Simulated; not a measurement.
# TiS2Li, PBE +U with spin-orbit coupling: a self-consistent calculation at fixed positions

Program: an electronic-structure code (development build), plane waves with its own PAW datasets. The cell is a known structure type with other elements put in, then strained and with its atoms displaced. It was generated, and needn't be a real material.

## Input

Lengths are in Å, energies in eV and positions fractional. Keys for the starting density, mixing and convergence are left out.

```yaml
crystal:
  lattice:
    - [1.678363, 3.138702, 0.022097]
    - [-1.889737, 3.260739, -0.029402]
    - [0.089706, -0.007346, 6.156434]
  atoms:
    - { symbol: Ti, position: [0.005267, 0.005999, 0.991465], spin: 1, spin_axis: [0.01457, -0.00119, 0.99989] }
    - { symbol: S, position: [0.313853, 0.330909, 0.241003] }
    - { symbol: S, position: [0.68549, 0.662767, 0.778437] }
    - { symbol: Li, position: [0.00443, 0.994551, 0.493932] }
kpoints:
  mp_grid: { grid: [6, 6, 3], shift: [0.5, 0.5, 0.5] }
magnetization:
  noncollinear: true
  spin_orbit: true
scf:
  occupations: { method: fermi_dirac }
hamiltonian:
  pseudopotentials: { kind: paw_fr }
  xc: pbe
  hubbard:
    projectors: all-electron-ortho-atomic
    sites: [{ species: Ti, l: d, u_eff: 2.62 }]
basis:
  ecutwfc: 420
```

## Result

- Free energy: -4512.0179 eV per cell, -1128.0045 eV per atom (its zero depends on the PAW datasets)
- Energy extrapolated to zero smearing: -4512.0172 eV per cell
- Valence electrons: 27
- k-points at the start of the run: 108
- Spin: spinor wavefunctions
- Total spin moment of the cell: about (-0.3, 0.0, 0.9) μB

Electrons near each atom are the smooth valence density's integral over a sphere (radii in Å: Ti 1.40, S 1.32, Li 1.40). The spheres may overlap, only waves up to 11 Å⁻¹ are summed, and the values aren't ionic charges. The spin moments are the program's own, under a smooth weight round each atom that overlaps its neighbours', so an atom can show some of a neighbour's spin and they needn't add up to the total.

| Atom | Electrons | Spin moment (x, y, z), μB |
|---|---|---|
| Ti 1 | 10.81 | -0.24, -0.03, 0.72 |
| S 2 | 5.40 | 0.00, 0.00, -0.01 |
| S 3 | 5.47 | 0.00, 0.00, 0.01 |
| Li 4 | 2.64 | 0.00, 0.00, 0.01 |

Eigenvalues of the Hubbard occupation matrices (spin and orbital together):

- Ti 1 3d: 0.06 0.09 0.09 0.11 0.12 0.24 0.27 0.28 0.34 0.96

Long-wave Fourier components of the smooth valence density, as its integral over the cell times exp(-iG·r), in electrons:

| h k l | d, Å | Re | Im |
|---|---|---|---|
| 0 0 1 | 6.154 | 8.94 | 0.35 |
| 0 1 0 | 3.203 | 6.49 | -0.27 |
| 1 1 0 | 3.194 | 5.93 | -0.62 |
| 0 0 2 | 3.077 | 3.71 | 1.61 |
| 1 0 0 | 3.025 | 7.02 | -0.29 |
| 0 1 -1 | 2.873 | 9.09 | -0.30 |
| 1 1 -1 | 2.836 | 0.90 | -1.17 |
| 1 1 1 | 2.834 | 8.62 | -0.35 |
| 0 1 1 | 2.811 | 0.72 | 0.16 |
| 1 0 1 | 2.741 | 0.71 | 0.37 |
| 1 0 -1 | 2.689 | 8.62 | -0.21 |
| 0 1 -2 | 2.249 | 8.82 | -0.62 |
| 1 1 -2 | 2.217 | 7.77 | -0.94 |
| 1 1 2 | 2.215 | 8.85 | 0.16 |

This state isn't known to be the ground state.
